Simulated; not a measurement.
# Zn6Lu2, PBE: a self-consistent calculation at fixed positions

Program: an electronic-structure code (development build), plane waves with its own PAW datasets. The cell is a known structure type with other elements put in, then strained and with its atoms displaced. It was generated, and needn't be a real material.

## Input

Lengths are in Å, energies in eV and positions fractional. Keys for the starting density, mixing and convergence are left out.

```yaml
crystal:
  lattice:
    - [3.258011, 4.842372, -0.073294]
    - [3.221346, -4.81748, 0.08304]
    - [-0.006512, 0.07092, -4.243113]
  atoms:
    - { symbol: Zn, position: [0.306928, 0.117527, 0.725708] }
    - { symbol: Zn, position: [0.700807, 0.886163, 0.236108] }
    - { symbol: Zn, position: [0.11814, 0.321819, 0.264871] }
    - { symbol: Zn, position: [0.865644, 0.667077, 0.73089] }
    - { symbol: Lu, position: [0.371838, 0.633366, 0.707746] }
    - { symbol: Lu, position: [0.626398, 0.376203, 0.277683] }
    - { symbol: Zn, position: [0.823912, 0.172357, 0.763584] }
    - { symbol: Zn, position: [0.158499, 0.810455, 0.245138] }
kpoints:
  mp_grid: { grid: [4, 4, 4], shift: [0.5, 0.5, 0.0] }
magnetization:
  spin_polarized: false
scf:
  occupations: { method: fermi_dirac }
  lower_state_search: "off"
hamiltonian:
  pseudopotentials: { kind: paw }
  xc: pbe
basis:
  ecutwfc: 420
```

## Result

- Free energy: -49380.4854 eV per cell, -6172.5607 eV per atom (its zero depends on the PAW datasets)
- Energy extrapolated to zero smearing: -49380.4535 eV per cell
- Valence electrons: 122
- k-points at the start of the run: 32
- Spin: not polarised

Electrons near each atom are the smooth valence density's integral over a sphere (radii in Å: Zn 1.40, Lu 1.40). The spheres may overlap, only waves up to 11 Å⁻¹ are summed, and the values aren't ionic charges.

| Atom | Electrons |
|---|---|
| Zn 1 | 11.39 |
| Zn 2 | 11.43 |
| Zn 3 | 11.47 |
| Zn 4 | 11.49 |
| Lu 5 | 23.05 |
| Lu 6 | 23.08 |
| Zn 7 | 11.38 |
| Zn 8 | 11.39 |

Long-wave Fourier components of the smooth valence density, as its integral over the cell times exp(-iG·r), in electrons:

| h k l | d, Å | Re | Im |
|---|---|---|---|
| 1 0 0 | 5.399 | -12.1 | 1.34 |
| 0 1 0 | 5.361 | -15.3 | 0.86 |
| 1 -1 0 | 4.828 | 0.66 | -0.07 |
| 0 0 1 | 4.241 | -10.5 | -0.55 |
| 1 0 1 | 3.361 | 19.1 | 1.92 |
| 0 1 -1 | 3.361 | 19.9 | -1.68 |
| 1 0 -1 | 3.310 | -9.13 | 4.94 |
| 0 1 1 | 3.293 | -6.93 | 0.64 |
| 1 -1 1 | 3.240 | -17.4 | -0.23 |
| 1 1 0 | 3.240 | 21.2 | 0.13 |
| 1 -1 -1 | 3.136 | 15.0 | 2.14 |
| 2 -1 0 | 2.891 | 6.60 | 1.70 |
| 1 -2 0 | 2.874 | 7.30 | 2.79 |
| 2 0 0 | 2.700 | -21.7 | -0.32 |

This state isn't known to be the ground state.
